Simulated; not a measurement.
# Co4Mo2B8, a composed functional: a self-consistent calculation at fixed positions

Program: an electronic-structure code (development build), plane waves with its own PAW datasets. The cell is a slab in vacuum. It was generated, and needn't be a real material.

## Input

Lengths are in Å, energies in eV and positions fractional. Keys for the starting density, mixing and convergence are left out.

```yaml
crystal:
  lattice:
    - [2.917462, 0.0, 0.0]
    - [-0.165693, 3.161068, 0.0]
    - [0.0, 0.0, 28.78527555]
  atoms:
    - { symbol: Co, position: [0.039054, 0.992202, 0.35647956] }
    - { symbol: Co, position: [0.646765, 0.46852, 0.57498025] }
    - { symbol: Co, position: [0.623288, 0.523621, 0.41287408] }
    - { symbol: Co, position: [0.189452, 0.01355, 0.63222882] }
    - { symbol: Mo, position: [0.138538, 0.493581, 0.49140831] }
    - { symbol: Mo, position: [0.69082, 0.022223, 0.70471014] }
    - { symbol: B, position: [0.101627, 0.981535, 0.43635293] }
    - { symbol: B, position: [0.669282, 0.481562, 0.65836901] }
    - { symbol: B, position: [0.529428, 0.416622, 0.32929535] }
    - { symbol: B, position: [0.120354, 0.976621, 0.55127157] }
    - { symbol: B, position: [0.574489, 0.980765, 0.46940685] }
    - { symbol: B, position: [0.203479, 0.482838, 0.68614689] }
    - { symbol: B, position: [0.052917, 0.438843, 0.29528986] }
    - { symbol: B, position: [0.656462, 0.944335, 0.51522216] }
kpoints:
  mp_grid: { grid: [6, 6, 1], shift: [0.5, 0.5, 0.0] }
magnetization:
  spin_polarized: false
scf:
  occupations: { method: fermi_dirac }
  lower_state_search: "off"
hamiltonian:
  pseudopotentials: { kind: paw }
  xc: { exchange: r2scan, correlation: pbe }
efield:
  axis: 3
  dipole_correction: true
basis:
  ecutwfc: 500
```

## Result

- Free energy: -31703.6120 eV per cell, -2264.5437 eV per atom (its zero depends on the PAW datasets)
- Energy extrapolated to zero smearing: -31703.4615 eV per cell
- Valence electrons: 120
- k-points at the start of the run: 18
- Spin: not polarised

Electrons near each atom are the smooth valence density's integral over a sphere (radii in Å: Co 1.39, Mo 1.40, B 1.15). The spheres may overlap, only waves up to 11 Å⁻¹ are summed, and the values aren't ionic charges.

| Atom | Electrons |
|---|---|
| Co 1 | 16.83 |
| Co 2 | 16.93 |
| Co 3 | 17.05 |
| Co 4 | 17.15 |
| Mo 5 | 13.60 |
| Mo 6 | 13.31 |
| B 7 | 3.42 |
| B 8 | 3.76 |
| B 9 | 2.98 |
| B 10 | 3.23 |
| B 11 | 4.32 |
| B 12 | 3.76 |
| B 13 | 2.60 |
| B 14 | 4.16 |

Long-wave Fourier components of the smooth valence density, as its integral over the cell times exp(-iG·r), in electrons:

| h k l | d, Å | Re | Im |
|---|---|---|---|
| 0 0 1 | 28.785 | -85.7 | 9.94 |
| 0 0 2 | 14.393 | 16.9 | -4.80 |
| 0 0 3 | 9.595 | 26.2 | -7.44 |
| 0 0 4 | 7.196 | -23.8 | 8.32 |
| 0 0 5 | 5.757 | 4.58 | 2.98 |
| 0 0 6 | 4.798 | 3.12 | -9.23 |
| 0 0 7 | 4.112 | -0.72 | 1.17 |
| 0 0 8 | 3.598 | 1.41 | 9.67 |
| 0 0 9 | 3.198 | -5.16 | -8.68 |
| 0 1 0 | 3.161 | 0.53 | -3.05 |
| 0 1 1 | 3.142 | 11.7 | 8.87 |
| 0 1 -1 | 3.142 | 4.28 | -6.48 |
| 0 1 2 | 3.087 | -28.8 | -3.35 |
| 0 1 -2 | 3.087 | -18.0 | 7.31 |

This state isn't known to be the ground state.
